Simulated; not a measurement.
# F6RuSn, a composed functional: a self-consistent calculation at fixed positions

Program: an electronic-structure code (development build), plane waves with its own PAW datasets. The cell is a known structure type with other elements put in, at an estimated volume. It was generated, and needn't be a real material.

## Input

Lengths are in Å, energies in eV and positions fractional. Keys for the starting density, mixing and convergence are left out.

```yaml
crystal:
  lattice:
    - [5.233879, 0.0, 0.0]
    - [-2.616939, 4.532673, 0.0]
    - [0.0, -3.021779, 4.664721]
  atoms:
    - { symbol: F, position: [0.421, 0.23, 0.249] }
    - { symbol: F, position: [0.019, 0.44, 0.249] }
    - { symbol: F, position: [0.809, 0.828, 0.249] }
    - { symbol: F, position: [0.579, 0.77, 0.751] }
    - { symbol: F, position: [0.981, 0.56, 0.751] }
    - { symbol: F, position: [0.191, 0.172, 0.751] }
    - { symbol: Ru, position: [0.5, 0.0, 0.5] }
    - { symbol: Sn, position: [0.0, 0.0, 0.0] }
kpoints:
  mp_grid: { grid: [4, 5, 4], shift: [0.5, 0.5, 0.0] }
magnetization:
  spin_polarized: false
scf:
  occupations: { method: fermi_dirac }
  lower_state_search: "off"
hamiltonian:
  pseudopotentials: { kind: paw }
  xc: { exchange: r2scan, correlation: pbesol }
basis:
  ecutwfc: 500
```

## Result

- Free energy: -16812.5254 eV per cell, -2101.5657 eV per atom (its zero depends on the PAW datasets)
- Energy extrapolated to zero smearing: -16812.5250 eV per cell
- Valence electrons: 72
- k-points at the start of the run: 40
- Spin: not polarised

Electrons near each atom are the smooth valence density's integral over a sphere (radii in Å: F 0.96, Ru 1.40, Sn 1.40). The spheres may overlap, only waves up to 11 Å⁻¹ are summed, and the values aren't ionic charges.

| Atom | Electrons |
|---|---|
| F 1 | 6.73 |
| F 2 | 6.74 |
| F 3 | 6.73 |
| F 4 | 6.73 |
| F 5 | 6.74 |
| F 6 | 6.73 |
| Ru 7 | 14.24 |
| Sn 8 | 12.67 |

Long-wave Fourier components of the smooth valence density, as its integral over the cell times exp(-iG·r), in electrons:

| h k l | d, Å | Re | Im |
|---|---|---|---|
| 0 0 1 | 4.665 | -1.79 | 0.00 |
| 0 1 -1 | 4.312 | 3.97 | 0.00 |
| 1 0 0 | 4.312 | 3.97 | 0.00 |
| 1 -1 0 | 4.312 | 3.97 | 0.00 |
| 0 1 0 | 3.804 | 16.5 | 0.00 |
| 1 0 -1 | 3.804 | 16.5 | 0.00 |
| 1 -1 1 | 3.804 | 16.5 | 0.00 |
| 0 1 -2 | 2.769 | 19.9 | 0.00 |
| 1 0 1 | 2.769 | 19.9 | 0.00 |
| 1 -1 -1 | 2.769 | 19.9 | 0.00 |
| 1 1 -1 | 2.617 | 2.17 | 0.00 |
| 1 -2 1 | 2.617 | 2.17 | 0.00 |
| 2 -1 0 | 2.617 | 2.17 | 0.00 |
| 0 1 1 | 2.381 | -5.57 | 0.00 |

This state isn't known to be the ground state.
